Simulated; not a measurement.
# Rh6CaSbAs3, a composed functional: a self-consistent calculation at fixed positions

Program: an electronic-structure code (development build), plane waves with its own PAW datasets. The cell is a crystal's, with a point defect. It was generated, and needn't be a real material.

## Input

Lengths are in Å, energies in eV and positions fractional. Keys for the starting density, mixing and convergence are left out.

```yaml
crystal:
  lattice:
    - [7.592597, 0.035922, 0.137181]
    - [-3.765189, 6.019918, -0.063706]
    - [0.071534, 0.002941, 3.813231]
  atoms:
    - { symbol: Rh, position: [0.558744, 0.500455, 0.016742] }
    - { symbol: Rh, position: [0.935269, 0.438224, 0.995649] }
    - { symbol: Rh, position: [0.521819, 0.057554, 0.002949] }
    - { symbol: Ca, position: [0.005623, 0.015998, 0.022776] }
    - { symbol: Sb, position: [0.819184, 0.198649, 0.515117] }
    - { symbol: As, position: [0.369919, 0.170964, 0.451295] }
    - { symbol: As, position: [0.812289, 0.597287, 0.506246] }
    - { symbol: As, position: [0.335709, 0.65273, 0.968247] }
    - { symbol: Rh, position: [0.196333, 0.810324, 0.466852] }
    - { symbol: Rh, position: [0.612454, 0.818651, 0.530252] }
    - { symbol: Rh, position: [0.203332, 0.414609, 0.500067] }
kpoints:
  mp_grid: { grid: [3, 3, 5], shift: [0.0, 0.5, 0.0] }
magnetization:
  spin_polarized: false
scf:
  occupations: { method: gaussian, width: 0.0714 }
  lower_state_search: "off"
hamiltonian:
  pseudopotentials: { kind: paw }
  xc: { exchange: r2scan, correlation: pbe }
basis:
  ecutwfc: 500
```

## Result

- Free energy: -61405.8731 eV per cell, -5582.3521 eV per atom (its zero depends on the PAW datasets)
- Energy extrapolated to zero smearing: -61405.8654 eV per cell
- Valence electrons: 172
- k-points at the start of the run: 23
- Spin: not polarised

Electrons near each atom are the smooth valence density's integral over a sphere (radii in Å: Rh 1.40, Ca 1.40, Sb 1.40, As 1.40). The spheres may overlap, only waves up to 11 Å⁻¹ are summed, and the values aren't ionic charges.

| Atom | Electrons |
|---|---|
| Rh 1 | 16.36 |
| Rh 2 | 16.71 |
| Rh 3 | 16.51 |
| Ca 4 | 8.54 |
| Sb 5 | 13.90 |
| As 6 | 14.61 |
| As 7 | 14.35 |
| As 8 | 14.75 |
| Rh 9 | 16.58 |
| Rh 10 | 16.61 |
| Rh 11 | 16.65 |

Long-wave Fourier components of the smooth valence density, as its integral over the cell times exp(-iG·r), in electrons:

| h k l | d, Å | Re | Im |
|---|---|---|---|
| 1 0 0 | 6.454 | -14.5 | -2.88 |
| 1 -1 0 | 6.397 | -18.9 | 6.16 |
| 0 1 0 | 6.038 | -15.7 | 2.83 |
| 0 0 1 | 3.811 | -14.6 | -2.12 |
| 2 -1 0 | 3.794 | -8.12 | 2.07 |
| 1 1 0 | 3.570 | -8.53 | -9.07 |
| 1 -2 0 | 3.541 | -6.58 | -8.30 |
| 1 0 1 | 3.329 | -15.8 | 4.55 |
| 1 -1 1 | 3.319 | -15.8 | -0.45 |
| 1 0 -1 | 3.237 | -5.38 | 4.46 |
| 1 -1 -1 | 3.231 | 2.80 | 3.89 |
| 2 0 0 | 3.227 | -2.69 | 6.67 |
| 0 1 1 | 3.225 | -13.2 | -6.40 |
| 0 1 -1 | 3.221 | -5.85 | -0.63 |

This state isn't known to be the ground state.
